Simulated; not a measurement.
# Tm4Pb8, PBE: a self-consistent calculation at fixed positions

Program: an electronic-structure code (development build), plane waves with its own PAW datasets. The cell is a known structure type with other elements put in, then strained and with its atoms displaced. It was generated, and needn't be a real material.

## Input

Lengths are in Å, energies in eV and positions fractional. Keys for the starting density, mixing and convergence are left out.

```yaml
crystal:
  lattice:
    - [-0.00081, 4.424714, 0.013027]
    - [4.375221, -0.00081, -0.022561]
    - [2.26992, 2.16419, -15.891177]
  atoms:
    - { symbol: Tm, position: [0.478875, 0.151855, 0.602462] }
    - { symbol: Tm, position: [0.200723, 0.393546, 0.124172] }
    - { symbol: Tm, position: [0.457071, 0.800199, 0.401646] }
    - { symbol: Tm, position: [0.794325, 0.551522, 0.898517] }
    - { symbol: Pb, position: [0.26196, 0.063803, 0.926081] }
    - { symbol: Pb, position: [0.984049, 0.25703, 0.435379] }
    - { symbol: Pb, position: [0.675675, 0.950759, 0.067287] }
    - { symbol: Pb, position: [0.917019, 0.694192, 0.590073] }
    - { symbol: Pb, position: [0.585757, 0.410777, 0.251538] }
    - { symbol: Pb, position: [0.332038, 0.676634, 0.764234] }
    - { symbol: Pb, position: [0.90733, 0.160353, 0.748916] }
    - { symbol: Pb, position: [0.071061, 0.828367, 0.239481] }
kpoints:
  mp_grid: { grid: [4, 4, 2], shift: [0.0, 0.5, 0.0] }
magnetization:
  spin_polarized: false
scf:
  occupations: { method: fermi_dirac }
  lower_state_search: "off"
hamiltonian:
  pseudopotentials: { kind: paw }
  xc: pbe
basis:
  ecutwfc: 420
```

## Result

- Free energy: -146897.4241 eV per cell, -12241.4520 eV per atom (its zero depends on the PAW datasets)
- Energy extrapolated to zero smearing: -146896.6895 eV per cell
- Valence electrons: 204
- k-points at the start of the run: 16
- Spin: not polarised

Electrons near each atom are the smooth valence density's integral over a sphere (radii in Å: Tm 1.40, Pb 1.40). The spheres may overlap, only waves up to 11 Å⁻¹ are summed, and the values aren't ionic charges.

| Atom | Electrons |
|---|---|
| Tm 1 | 20.98 |
| Tm 2 | 21.05 |
| Tm 3 | 20.90 |
| Tm 4 | 20.97 |
| Pb 5 | 12.19 |
| Pb 6 | 12.17 |
| Pb 7 | 12.14 |
| Pb 8 | 12.19 |
| Pb 9 | 12.25 |
| Pb 10 | 12.23 |
| Pb 11 | 12.22 |
| Pb 12 | 12.26 |

Long-wave Fourier components of the smooth valence density, as its integral over the cell times exp(-iG·r), in electrons:

| h k l | d, Å | Re | Im |
|---|---|---|---|
| 0 0 1 | 15.886 | 0.21 | 0.43 |
| 0 0 2 | 7.943 | -0.62 | -2.23 |
| 0 0 3 | 5.295 | -9.72 | 5.11 |
| 1 0 0 | 4.386 | -8.28 | -4.70 |
| 1 0 1 | 4.379 | 1.62 | 4.36 |
| 0 1 1 | 4.340 | -13.0 | 2.46 |
| 0 1 0 | 4.328 | -3.65 | -0.62 |
| 1 0 -1 | 4.091 | 30.9 | -2.72 |
| 1 0 2 | 4.074 | -19.2 | 7.38 |
| 0 1 2 | 4.058 | -15.2 | -9.35 |
| 0 1 -1 | 4.029 | -22.1 | -9.55 |
| 0 0 4 | 3.971 | -35.9 | 12.2 |
| 1 0 -2 | 3.641 | 7.01 | 7.14 |
| 0 1 3 | 3.621 | 26.6 | -2.87 |

This state isn't known to be the ground state.
